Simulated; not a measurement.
# YP, PBE: a self-consistent calculation at fixed positions

Program: an electronic-structure code (development build), plane waves with its own PAW datasets. The cell matches entry 1538593 of the Crystallography Open Database, at 1.026 times its volume per atom.

## Input

Lengths are in Å, energies in eV and positions fractional. Keys for the starting density, mixing and convergence are left out.

```yaml
crystal:
  lattice:
    - [0.0, 2.849824, 2.849824]
    - [2.849824, 0.0, 2.849824]
    - [2.849824, 2.849824, 0.0]
  atoms:
    - { symbol: "Y", position: [0.5, 0.5, 0.5] }
    - { symbol: P, position: [0.0, 0.0, 0.0] }
kpoints:
  mp_grid: { grid: [6, 6, 6], shift: [0.0, 0.0, 0.0] }
magnetization:
  spin_polarized: false
scf:
  occupations: { method: fermi_dirac }
  lower_state_search: "off"
hamiltonian:
  pseudopotentials: { kind: paw }
  xc: pbe
basis:
  ecutwfc: 420
```

## Result

- Free energy: -4607.6823 eV per cell, -2303.8412 eV per atom (its zero depends on the PAW datasets)
- Energy extrapolated to zero smearing: -4607.6779 eV per cell
- Valence electrons: 16
- k-points at the start of the run: 16
- Spin: not polarised

Electrons near each atom are the smooth valence density's integral over a sphere (radii in Å: Y 1.40, P 1.39). The spheres may overlap, only waves up to 11 Å⁻¹ are summed, and the values aren't ionic charges.

| Atom | Electrons |
|---|---|
| Y 1 | 8.85 |
| P 2 | 4.61 |

Long-wave Fourier components of the smooth valence density, as the integral over the cell of the density times exp(-iG·r), in electrons:

| h k l | d, Å | Re | Im |
|---|---|---|---|
| 0 0 1 | 3.291 | -3.54 | 0.00 |
| 0 1 0 | 3.291 | -3.54 | 0.00 |
| 1 0 0 | 3.291 | -3.54 | 0.00 |
| 1 1 1 | 3.291 | -3.54 | 0.00 |
| 0 1 1 | 2.850 | 6.55 | 0.00 |
| 1 0 1 | 2.850 | 6.55 | 0.00 |
| 1 1 0 | 2.850 | 6.55 | 0.00 |
| 0 1 -1 | 2.015 | 3.19 | 0.00 |
| 1 0 -1 | 2.015 | 3.19 | 0.00 |
| 1 1 2 | 2.015 | 3.19 | 0.00 |
| 1 2 1 | 2.015 | 3.19 | 0.00 |
| 1 -1 0 | 2.015 | 3.19 | 0.00 |
| 2 1 1 | 2.015 | 3.19 | 0.00 |
| 0 1 2 | 1.718 | -2.08 | 0.00 |

This state isn't known to be the ground state.
